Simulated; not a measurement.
# FeKS2O8, PBE +U: a self-consistent calculation at fixed positions

Program: an electronic-structure code (development build), plane waves with its own PAW datasets. The cell matches entry 9000286 of the Crystallography Open Database, at 0.972 times its volume per atom.

## Input

Lengths are in Å, energies in eV and positions fractional. Keys for the starting density, mixing and convergence are left out.

```yaml
crystal:
  lattice:
    - [4.03693617, 2.55689135, 0.0]
    - [4.03693617, -2.55689135, 0.0]
    - [0.66062108, 0.0, -7.75353279]
  atoms:
    - { symbol: Fe, position: [0.0, 0.0, 0.0] }
    - { symbol: K, position: [0.0, 0.0, 0.5] }
    - { symbol: S, position: [0.37, 0.37, 0.798] }
    - { symbol: S, position: [0.63, 0.63, 0.202] }
    - { symbol: O, position: [0.2369, 0.2369, 0.9372] }
    - { symbol: O, position: [0.7631, 0.7631, 0.0628] }
    - { symbol: O, position: [0.3124, 0.3124, 0.63] }
    - { symbol: O, position: [0.6876, 0.6876, 0.37] }
    - { symbol: O, position: [0.7071, 0.2411, 0.819] }
    - { symbol: O, position: [0.7589, 0.2929, 0.181] }
    - { symbol: O, position: [0.2929, 0.7589, 0.181] }
    - { symbol: O, position: [0.2411, 0.7071, 0.819] }
kpoints:
  mp_grid: { grid: [4, 4, 3], shift: [0.0, 0.0, 0.0] }
magnetization:
  spin_polarized: true
scf:
  occupations: { method: fermi_dirac }
hamiltonian:
  pseudopotentials: { kind: paw }
  xc: pbe
  hubbard:
    projectors: all-electron-ortho-atomic
    sites: [{ species: Fe, l: d, u_eff: 4.0 }]
basis:
  ecutwfc: 420
```

## Result

- Free energy: -12357.9470 eV per cell, -1029.8289 eV per atom (its zero depends on the PAW datasets)
- Energy extrapolated to zero smearing: -12357.9470 eV per cell
- Valence electrons: 85
- k-points at the start of the run: 17
- Spin: collinear
- Total spin moment of the cell: about 5.0 μB

Electrons near each atom are the smooth valence density's integral over a sphere (radii in Å: Fe 1.40, K 1.40, S 1.32, O 0.95). The spheres may overlap, only waves up to 11 Å⁻¹ are summed, and the values aren't ionic charges. The spin moments are the program's own, from other spheres that don't overlap.

| Atom | Electrons | Spin moment, μB |
|---|---|---|
| Fe 1 | 15.91 | 3.93 |
| K 2 | 7.83 | 0.00 |
| S 3 | 10.59 | 0.01 |
| S 4 | 10.59 | 0.01 |
| O 5 | 6.03 | 0.07 |
| O 6 | 6.03 | 0.07 |
| O 7 | 5.99 | 0.02 |
| O 8 | 5.99 | 0.02 |
| O 9 | 6.00 | 0.07 |
| O 10 | 6.00 | 0.07 |
| O 11 | 6.00 | 0.07 |
| O 12 | 6.00 | 0.07 |

Eigenvalues of the Hubbard occupation matrices (spin up; spin down):

- Fe 1 3d: 0.99 0.99 1.00 1.00 1.00; 0.07 0.11 0.11 0.23 0.24

Long-wave Fourier components of the smooth valence density, as its integral over the cell times exp(-iG·r), in electrons:

| h k l | d, Å | Re | Im |
|---|---|---|---|
| 0 0 1 | 7.753 | 22.2 | 0.00 |
| 0 1 0 | 4.316 | 9.17 | 0.00 |
| 1 0 0 | 4.316 | 9.17 | 0.00 |
| 1 1 0 | 4.022 | 20.4 | 0.00 |
| 0 0 2 | 3.877 | 6.67 | 0.00 |
| 0 1 1 | 3.846 | 23.0 | 0.00 |
| 1 0 1 | 3.846 | 23.0 | 0.00 |
| 1 1 1 | 3.701 | -6.21 | 0.00 |
| 0 1 -1 | 3.700 | -7.56 | 0.00 |
| 1 0 -1 | 3.700 | -7.56 | 0.00 |
| 1 1 -1 | 3.453 | 24.9 | 0.00 |
| 0 1 2 | 2.952 | 20.4 | 0.00 |
| 1 0 2 | 2.952 | 20.4 | 0.00 |
| 1 1 2 | 2.918 | 0.08 | 0.00 |

This state isn't known to be the ground state.
